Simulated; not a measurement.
# CeAu2In, a composed functional: a self-consistent calculation at fixed positions

Program: an electronic-structure code (development build), plane waves with its own PAW datasets. The cell is a slab in vacuum. It was generated, and needn't be a real material.

## Input

Lengths are in Å, energies in eV and positions fractional. Keys for the starting density, mixing and convergence are left out.

```yaml
crystal:
  lattice:
    - [5.071149, 0.0, 0.0]
    - [0.00709, 5.028475, 0.0]
    - [0.0, 0.0, 16.500398]
  atoms:
    - { symbol: Ce, position: [0.892881, 0.872019, 0.055479] }
    - { symbol: Au, position: [0.377557, 0.868232, 0.175384] }
    - { symbol: Au, position: [0.879602, 0.42691, 0.173081] }
    - { symbol: In, position: [0.41377, 0.349204, 0.049169] }
kpoints:
  mp_grid: { grid: [4, 4, 1], shift: [0.5, 0.5, 0.0] }
magnetization:
  spin_polarized: false
scf:
  occupations: { method: fermi_dirac }
  lower_state_search: "off"
hamiltonian:
  pseudopotentials: { kind: paw }
  xc: { exchange: b88, correlation: lda }
basis:
  ecutwfc: 420
```

## Result

- Free energy: -38907.6081 eV per cell, -9726.9020 eV per atom (its zero depends on the PAW datasets)
- Energy extrapolated to zero smearing: -38907.3838 eV per cell
- Valence electrons: 63
- k-points at the start of the run: 8
- Spin: not polarised

Electrons near each atom are the smooth valence density's integral over a sphere (radii in Å: Ce 1.40, Au 1.40, In 1.40). The spheres may overlap, only waves up to 11 Å⁻¹ are summed, and the values aren't ionic charges.

| Atom | Electrons |
|---|---|
| Ce 1 | 9.29 |
| Au 2 | 17.72 |
| Au 3 | 17.73 |
| In 4 | 11.37 |

Long-wave Fourier components of the smooth valence density, as its integral over the cell times exp(-iG·r), in electrons:

| h k l | d, Å | Re | Im |
|---|---|---|---|
| 0 0 1 | 16.500 | 40.0 | -41.1 |
| 0 0 2 | 8.250 | -3.03 | -42.5 |
| 0 0 3 | 5.500 | -21.5 | -11.7 |
| 1 0 0 | 5.071 | -2.58 | -0.57 |
| 0 1 0 | 5.029 | -4.07 | 1.93 |
| 1 0 1 | 4.847 | -2.59 | 0.07 |
| 1 0 -1 | 4.847 | -2.34 | -0.91 |
| 0 1 1 | 4.810 | 1.18 | 2.21 |
| 0 1 -1 | 4.810 | -5.97 | -3.62 |
| 1 0 2 | 4.320 | -2.27 | 0.50 |
| 1 0 -2 | 4.320 | -2.44 | -1.19 |
| 0 1 2 | 4.294 | 3.02 | -2.37 |
| 0 1 -2 | 4.294 | -1.48 | -8.16 |
| 0 0 4 | 4.125 | -5.32 | 11.6 |

This state isn't known to be the ground state.
